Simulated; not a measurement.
# ZnBr2, HSE06: a self-consistent calculation at fixed positions

Program: an electronic-structure code (development build), plane waves with its own PAW datasets. The cell matches entry 9009135 of the Crystallography Open Database, at 1.042 times its volume per atom.

## Input

Lengths are in Å, energies in eV and positions fractional. Keys for the starting density, mixing and convergence are left out.

```yaml
crystal:
  lattice:
    - [3.974766, 0.0, 0.0]
    - [-1.987383, 3.442248, 0.0]
    - [0.0, -2.294829, 6.330554]
  atoms:
    - { symbol: Zn, position: [0.0, 0.0, 0.0] }
    - { symbol: Br, position: [0.25, 0.5, 0.75] }
    - { symbol: Br, position: [0.75, 0.5, 0.25] }
kpoints:
  mp_grid: { grid: [3, 3, 2], shift: [0, 0, 0] }
magnetization:
  spin_polarized: false
scf:
  occupations: { method: fermi_dirac, width: 0.0971 }
hamiltonian:
  pseudopotentials: { kind: paw }
  xc: hse06
basis:
  ecutwfc: 420
```

## Result

The hybrid ran on the mesh above. Its free energy and density were then corrected to a 5×6×3 mesh, by adding the change that a PBE run showed between the two meshes.

- Free energy: -8891.4923 eV per cell, -2963.8308 eV per atom (its zero depends on the PAW datasets)
- Valence electrons: 26
- k-points at the start of the run: 8
- Spin: not polarised

Electrons near each atom are the smooth valence density's integral over a sphere (radii in Å: Zn 1.40, Br 1.40). The spheres may overlap, only waves up to 11 Å⁻¹ are summed, and the values aren't ionic charges.

| Atom | Electrons |
|---|---|
| Zn 1 | 10.69 |
| Br 2 | 6.02 |
| Br 3 | 6.02 |

Long-wave Fourier components of the smooth valence density, as its integral over the cell times exp(-iG·r), in electrons:

| h k l | d, Å | Re | Im |
|---|---|---|---|
| 0 0 1 | 6.331 | 10.7 | 0.00 |
| 0 1 -1 | 3.387 | 8.82 | 0.00 |
| 1 0 0 | 3.387 | 8.82 | 0.00 |
| 1 -1 0 | 3.387 | 8.82 | 0.00 |
| 0 1 0 | 3.236 | 2.16 | 0.00 |
| 1 0 -1 | 3.236 | 2.16 | 0.00 |
| 1 -1 1 | 3.236 | 2.16 | 0.00 |
| 0 0 2 | 3.165 | 2.35 | 0.00 |
| 0 1 -2 | 2.787 | 12.9 | 0.00 |
| 1 0 1 | 2.787 | 12.9 | 0.00 |
| 1 -1 -1 | 2.787 | 12.9 | 0.00 |
| 0 1 1 | 2.551 | 7.55 | 0.00 |
| 1 0 -2 | 2.551 | 7.55 | 0.00 |
| 1 -1 2 | 2.551 | 7.55 | 0.00 |

This state isn't known to be the ground state.
